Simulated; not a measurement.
# TlCs2F6W, PBE: a self-consistent calculation at fixed positions

Program: an electronic-structure code (development build), plane waves with its own PAW datasets. The cell is a known structure type with other elements put in, then strained and with its atoms displaced. It was generated, and needn't be a real material.

## Input

Lengths are in Å, energies in eV and positions fractional. Keys for the starting density, mixing and convergence are left out.

```yaml
crystal:
  lattice:
    - [0.022776, 4.68295, 4.745476]
    - [4.800214, -0.006311, 4.774562]
    - [4.79854, 4.710363, -0.004636]
  atoms:
    - { symbol: Tl, position: [0.546834, 0.490601, 0.503759] }
    - { symbol: Cs, position: [0.236025, 0.232971, 0.262375] }
    - { symbol: Cs, position: [0.713638, 0.778739, 0.759411] }
    - { symbol: F, position: [0.80843, 0.222842, 0.219627] }
    - { symbol: F, position: [0.201014, 0.76721, 0.2394] }
    - { symbol: F, position: [0.245477, 0.792241, 0.776209] }
    - { symbol: F, position: [0.823646, 0.196985, 0.771443] }
    - { symbol: F, position: [0.243907, 0.188204, 0.76121] }
    - { symbol: F, position: [0.773, 0.793514, 0.189964] }
    - { symbol: W, position: [0.009954, 0.027849, 0.011601] }
kpoints:
  mp_grid: { grid: [4, 4, 4], shift: [0.5, 0.5, 0.0] }
magnetization:
  spin_polarized: false
scf:
  occupations: { method: fermi_dirac }
  lower_state_search: "off"
hamiltonian:
  pseudopotentials: { kind: paw }
  xc: pbe
basis:
  ecutwfc: 420
```

## Result

- Free energy: -38024.8326 eV per cell, -3802.4833 eV per atom (its zero depends on the PAW datasets)
- Energy extrapolated to zero smearing: -38024.6303 eV per cell
- Valence electrons: 87
- k-points at the start of the run: 32
- Spin: not polarised

Electrons near each atom are the smooth valence density's integral over a sphere (radii in Å: Tl 1.40, Cs 1.40, F 0.96, W 1.40). The spheres may overlap, only waves up to 11 Å⁻¹ are summed, and the values aren't ionic charges.

| Atom | Electrons |
|---|---|
| Tl 1 | 11.16 |
| Cs 2 | 6.69 |
| Cs 3 | 6.69 |
| F 4 | 6.75 |
| F 5 | 6.71 |
| F 6 | 6.67 |
| F 7 | 6.71 |
| F 8 | 6.75 |
| F 9 | 6.66 |
| W 10 | 12.74 |

Long-wave Fourier components of the smooth valence density, as its integral over the cell times exp(-iG·r), in electrons:

| h k l | d, Å | Re | Im |
|---|---|---|---|
| 0 1 0 | 5.499 | 12.3 | -2.05 |
| 0 0 1 | 5.496 | 7.12 | -0.08 |
| 1 1 1 | 5.489 | 8.26 | -0.76 |
| 1 0 0 | 5.454 | 8.94 | 1.23 |
| 0 1 1 | 4.788 | 22.3 | 3.09 |
| 1 1 0 | 4.762 | 22.1 | -8.42 |
| 1 0 1 | 4.700 | 22.6 | -4.86 |
| 1 2 1 | 3.385 | 13.5 | -3.38 |
| 1 0 -1 | 3.368 | 12.5 | 3.44 |
| 1 1 2 | 3.361 | 12.0 | 0.67 |
| 0 1 -1 | 3.357 | 14.0 | -1.31 |
| 1 -1 0 | 3.346 | 13.5 | 1.48 |
| 2 1 1 | 3.333 | 11.6 | -10.1 |
| 1 2 2 | 2.887 | -0.84 | 0.36 |

This state isn't known to be the ground state.
